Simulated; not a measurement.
# NiLi3F6, PBE: a self-consistent calculation at fixed positions

Program: an electronic-structure code (development build), plane waves with its own PAW datasets. The cell is a known structure type with other elements put in, at an estimated volume. It was generated, and needn't be a real material.

## Input

Lengths are in Å, energies in eV and positions fractional. Keys for the starting density, mixing and convergence are left out.

```yaml
crystal:
  lattice:
    - [0.0, 5.16208636, 0.0]
    - [2.58347395, -2.58104318, 3.6502475]
    - [2.58347395, 2.58104318, -3.6502475]
  atoms:
    - { symbol: Ni, position: [0.0, 0.0, 0.0], spin: 2.0 }
    - { symbol: Li, position: [0.5, 0.5, 0.5] }
    - { symbol: Li, position: [0.7515, 0.2515, 0.7485] }
    - { symbol: Li, position: [0.2485, 0.7485, 0.2515] }
    - { symbol: F, position: [0.2192, 0.2192, 0.7808] }
    - { symbol: F, position: [0.7808, 0.7808, 0.2192] }
    - { symbol: F, position: [0.2166, 0.2335, 0.2335] }
    - { symbol: F, position: [0.7834, 0.7665, 0.7665] }
    - { symbol: F, position: [0.7834, 0.2335, 0.2335] }
    - { symbol: F, position: [0.2166, 0.7665, 0.7665] }
kpoints:
  mp_grid: { grid: [4, 4, 4], shift: [0.0, 0.0, 0.0] }
magnetization:
  spin_polarized: true
scf:
  occupations: { method: fermi_dirac }
hamiltonian:
  pseudopotentials: { kind: paw }
  xc: pbe
basis:
  ecutwfc: 420
```

## Result

- Free energy: -11305.0005 eV per cell, -1130.5001 eV per atom (its zero depends on the PAW datasets)
- Energy extrapolated to zero smearing: -11304.9599 eV per cell
- Valence electrons: 69
- k-points at the start of the run: 18
- Spin: collinear
- Total spin moment of the cell: about 1.0 μB

Electrons near each atom are the smooth valence density's integral over a sphere (radii in Å: Ni 1.38, Li 1.40, F 0.96). The spheres may overlap, only waves up to 11 Å⁻¹ are summed, and the values aren't ionic charges. The spin moments are the program's own, from other spheres that don't overlap.

| Atom | Electrons | Spin moment, μB |
|---|---|---|
| Ni 1 | 23.53 | 0.70 |
| Li 2 | 3.42 | 0.01 |
| Li 3 | 2.33 | 0.00 |
| Li 4 | 2.33 | 0.00 |
| F 5 | 6.91 | 0.01 |
| F 6 | 6.91 | 0.01 |
| F 7 | 6.88 | 0.05 |
| F 8 | 6.88 | 0.05 |
| F 9 | 6.88 | 0.05 |
| F 10 | 6.88 | 0.05 |

Long-wave Fourier components of the smooth valence density, as its integral over the cell times exp(-iG·r), in electrons:

| h k l | d, Å | Re | Im |
|---|---|---|---|
| 0 0 1 | 4.218 | 17.8 | 0.00 |
| 0 1 0 | 4.218 | 17.8 | 0.00 |
| 1 0 0 | 4.215 | 20.6 | 0.00 |
| 1 -1 1 | 4.215 | 20.6 | 0.00 |
| 1 0 1 | 3.652 | 25.1 | 0.00 |
| 1 -1 0 | 3.652 | 25.1 | 0.00 |
| 0 1 -1 | 3.650 | 25.5 | 0.00 |
| 0 1 1 | 2.583 | 7.74 | 0.00 |
| 1 0 -1 | 2.582 | 8.52 | 0.00 |
| 1 1 0 | 2.582 | 8.52 | 0.00 |
| 1 -2 1 | 2.582 | 8.52 | 0.00 |
| 1 -1 2 | 2.582 | 8.52 | 0.00 |
| 2 -1 1 | 2.581 | 9.01 | 0.00 |
| 1 0 2 | 2.203 | 7.80 | 0.00 |

This state isn't known to be the ground state.
